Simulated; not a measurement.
# I2Na2O3F4, r2SCAN: a self-consistent calculation at fixed positions

Program: an electronic-structure code (development build), plane waves with its own PAW datasets. The cell is a crystal's, with a point defect. It was generated, and needn't be a real material.

## Input

Lengths are in Å, energies in eV and positions fractional. Keys for the starting density, mixing and convergence are left out.

```yaml
crystal:
  lattice:
    - [3.486555, 3.687785, 0.055209]
    - [3.477027, -3.678709, -0.05222]
    - [-0.003171, -0.108563, -7.452829]
  atoms:
    - { symbol: I, position: [0.546361, 0.416867, 0.74782] }
    - { symbol: I, position: [0.448364, 0.46783, 0.265181] }
    - { symbol: Na, position: [0.995617, 0.008019, 0.997387] }
    - { symbol: Na, position: [0.023033, 0.986697, 0.494987] }
    - { symbol: O, position: [0.664291, 0.291389, 0.937011] }
    - { symbol: O, position: [0.316732, 0.709515, 0.443798] }
    - { symbol: O, position: [0.707951, 0.350755, 0.552637] }
    - { symbol: F, position: [0.257975, 0.165151, 0.737712] }
    - { symbol: F, position: [0.744822, 0.836367, 0.266391] }
    - { symbol: F, position: [0.18757, 0.281793, 0.260899] }
    - { symbol: F, position: [0.83879, 0.765237, 0.736552] }
kpoints:
  mp_grid: { grid: [4, 4, 3], shift: [0.0, 0.0, 0.5] }
magnetization:
  spin_polarized: false
scf:
  occupations: { method: fermi_dirac }
  lower_state_search: "off"
hamiltonian:
  pseudopotentials: { kind: paw }
  xc: r2scan
total_charge: -2
basis:
  ecutwfc: 500
```

## Result

- Free energy: -22954.8112 eV per cell, -2086.8010 eV per atom (its zero depends on the PAW datasets)
- Energy extrapolated to zero smearing: -22954.7203 eV per cell
- Valence electrons: 100
- k-points at the start of the run: 26
- Spin: not polarised

Electrons near each atom are the smooth valence density's integral over a sphere (radii in Å: I 1.40, Na 1.40, O 0.95, F 0.96). The spheres may overlap, only waves up to 11 Å⁻¹ are summed, and the values aren't ionic charges.

| Atom | Electrons |
|---|---|
| I 1 | 16.80 |
| I 2 | 16.59 |
| Na 3 | 8.30 |
| Na 4 | 8.48 |
| O 5 | 5.99 |
| O 6 | 5.68 |
| O 7 | 5.87 |
| F 8 | 6.84 |
| F 9 | 6.73 |
| F 10 | 7.12 |
| F 11 | 6.74 |

Long-wave Fourier components of the smooth valence density, as its integral over the cell times exp(-iG·r), in electrons:

| h k l | d, Å | Re | Im |
|---|---|---|---|
| 0 0 1 | 7.450 | -9.59 | 1.88 |
| 1 0 0 | 5.066 | -11.6 | 3.38 |
| 0 1 0 | 5.053 | -9.57 | -13.0 |
| 1 0 -1 | 4.230 | 12.8 | 5.18 |
| 0 1 1 | 4.220 | 10.9 | -4.49 |
| 1 0 1 | 4.150 | -9.29 | 5.32 |
| 0 1 -1 | 4.145 | -3.60 | -8.41 |
| 0 0 2 | 3.725 | -20.9 | 6.36 |
| 1 -1 0 | 3.682 | 43.0 | -11.6 |
| 1 1 0 | 3.482 | 28.2 | 9.18 |
| 1 -1 -1 | 3.340 | -23.7 | 3.61 |
| 1 -1 1 | 3.263 | 24.9 | -4.14 |
| 1 1 -1 | 3.155 | -7.11 | -0.45 |
| 1 1 1 | 3.153 | -0.02 | 6.28 |

This state isn't known to be the ground state.
